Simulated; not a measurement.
# Ag2Se2K2, CAM-B3LYP: a self-consistent calculation at fixed positions

Program: an electronic-structure code (development build), plane waves with its own PAW datasets. The cell is strained, with displaced atoms. It was generated, and needn't be a real material.

## Input

Lengths are in Å, energies in eV and positions fractional. Keys for the starting density, mixing and convergence are left out.

```yaml
crystal:
  lattice:
    - [4.333079, 0.033257, 0.037266]
    - [0.033257, 4.41247, -0.027513]
    - [0.062577, -0.0462, 7.298474]
  atoms:
    - { symbol: Ag, position: [0.003581, 0.981888, 0.003562] }
    - { symbol: Ag, position: [0.532641, 0.486981, 0.987837] }
    - { symbol: Se, position: [0.028436, 0.500972, 0.211026] }
    - { symbol: Se, position: [0.509503, 0.012736, 0.780678] }
    - { symbol: K, position: [0.975425, 0.486761, 0.661208] }
    - { symbol: K, position: [0.513391, 0.003695, 0.344753] }
kpoints:
  mp_grid: { grid: [3, 2, 2], shift: [0, 0, 0] }
magnetization:
  spin_polarized: false
scf:
  occupations: { method: fermi_dirac }
hamiltonian:
  pseudopotentials: { kind: paw }
  xc: cam_b3lyp
basis:
  ecutwfc: 420
```

## Result

The hybrid ran on the mesh above. Its free energy and density were then corrected to a 4×4×3 mesh, by adding the change that a BLYP run showed between the two meshes.

- Free energy: -29275.7335 eV per cell, -4879.2889 eV per atom (its zero depends on the PAW datasets)
- Valence electrons: 88
- k-points at the start of the run: 8
- Spin: not polarised

Electrons near each atom are the smooth valence density's integral over a sphere (radii in Å: Ag 1.40, Se 1.40, K 1.40). The spheres may overlap, only waves up to 11 Å⁻¹ are summed, and the values aren't ionic charges.

| Atom | Electrons |
|---|---|
| Ag 1 | 18.13 |
| Ag 2 | 18.13 |
| Se 3 | 15.17 |
| Se 4 | 15.19 |
| K 5 | 7.91 |
| K 6 | 7.90 |

Long-wave Fourier components of the smooth valence density, as the integral over the cell of the density times exp(-iG·r), in electrons:

| h k l | d, Å | Re | Im |
|---|---|---|---|
| 0 0 1 | 7.297 | 33.0 | 1.28 |
| 0 1 0 | 4.412 | -0.07 | -1.18 |
| 1 0 0 | 4.332 | 0.08 | 2.80 |
| 0 1 -1 | 3.797 | -2.35 | -12.3 |
| 0 1 1 | 3.754 | 0.64 | 13.5 |
| 1 0 1 | 3.754 | -2.34 | -14.1 |
| 1 0 -1 | 3.697 | 4.59 | 16.9 |
| 0 0 2 | 3.649 | 1.22 | 0.55 |
| 1 1 0 | 3.115 | -6.55 | 2.57 |
| 1 -1 0 | 3.068 | -7.23 | -3.78 |
| 1 1 1 | 2.869 | 27.1 | 1.12 |
| 1 1 -1 | 2.861 | 23.1 | 0.21 |
| 1 -1 1 | 2.849 | 27.3 | -4.44 |
| 0 1 -2 | 2.829 | -0.30 | -13.7 |

This state isn't known to be the ground state.
